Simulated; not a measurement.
# Ge4Au4Dy4, PBE: a self-consistent calculation at fixed positions

Program: an electronic-structure code (development build), plane waves with its own PAW datasets. The cell is disordered. It was generated, and needn't be a real material.

## Input

Lengths are in Å, energies in eV and positions fractional. Keys for the starting density, mixing and convergence are left out.

```yaml
crystal:
  lattice:
    - [6.253918, 0.675877, 1.447029]
    - [-1.989842, 6.86096, -0.708121]
    - [0.748027, -0.897621, 6.147997]
  atoms:
    - { symbol: Ge, position: [0.654841, 0.007464, 0.515224] }
    - { symbol: Ge, position: [0.137303, 0.183531, 0.415707] }
    - { symbol: Ge, position: [0.8017, 0.899354, 0.091688] }
    - { symbol: Ge, position: [0.315046, 0.802638, 0.650842] }
    - { symbol: Au, position: [0.192179, 0.115278, 0.930874] }
    - { symbol: Au, position: [0.857991, 0.279551, 0.243929] }
    - { symbol: Au, position: [0.485964, 0.071876, 0.116637] }
    - { symbol: Au, position: [0.950413, 0.932168, 0.654532] }
    - { symbol: Dy, position: [0.083607, 0.67967, 0.174622] }
    - { symbol: Dy, position: [0.408179, 0.435414, 0.691235] }
    - { symbol: Dy, position: [0.54094, 0.541629, 0.180608] }
    - { symbol: Dy, position: [0.929351, 0.52415, 0.684016] }
kpoints:
  mp_grid: { grid: [3, 3, 3], shift: [0.5, 0.5, 0.0] }
magnetization:
  spin_polarized: false
scf:
  occupations: { method: fermi_dirac }
  lower_state_search: "off"
hamiltonian:
  pseudopotentials: { kind: paw }
  xc: pbe
basis:
  ecutwfc: 420
```

## Result

- Free energy: -112186.4701 eV per cell, -9348.8725 eV per atom (its zero depends on the PAW datasets)
- Energy extrapolated to zero smearing: -112184.9886 eV per cell
- Valence electrons: 212
- k-points at the start of the run: 14
- Spin: not polarised

Electrons near each atom are the smooth valence density's integral over a sphere (radii in Å: Ge 1.40, Au 1.40, Dy 1.40). The spheres may overlap, only waves up to 11 Å⁻¹ are summed, and the values aren't ionic charges.

| Atom | Electrons |
|---|---|
| Ge 1 | 12.99 |
| Ge 2 | 13.07 |
| Ge 3 | 13.23 |
| Ge 4 | 13.09 |
| Au 5 | 18.06 |
| Au 6 | 18.03 |
| Au 7 | 17.95 |
| Au 8 | 18.10 |
| Dy 9 | 17.94 |
| Dy 10 | 17.99 |
| Dy 11 | 17.95 |
| Dy 12 | 18.03 |

Long-wave Fourier components of the smooth valence density, as its integral over the cell times exp(-iG·r), in electrons:

| h k l | d, Å | Re | Im |
|---|---|---|---|
| 0 1 0 | 6.872 | 14.2 | -4.77 |
| 1 0 0 | 6.072 | 15.2 | -4.08 |
| 0 0 1 | 5.780 | 0.59 | -7.83 |
| 0 1 -1 | 5.003 | 16.0 | 1.85 |
| 1 0 1 | 4.952 | 11.6 | 3.06 |
| 1 -1 0 | 4.834 | 9.64 | -4.52 |
| 1 -1 1 | 4.699 | 13.8 | -0.28 |
| 1 1 0 | 4.311 | 3.91 | 8.95 |
| 0 1 1 | 4.008 | -5.88 | -0.83 |
| 1 0 -1 | 3.693 | -27.5 | -9.28 |
| 1 1 1 | 3.566 | -13.1 | -2.05 |
| 0 2 0 | 3.436 | 30.0 | -12.6 |
| 1 1 -1 | 3.355 | -3.51 | 1.00 |
| 1 -2 1 | 3.294 | -12.3 | -0.36 |

This state isn't known to be the ground state.
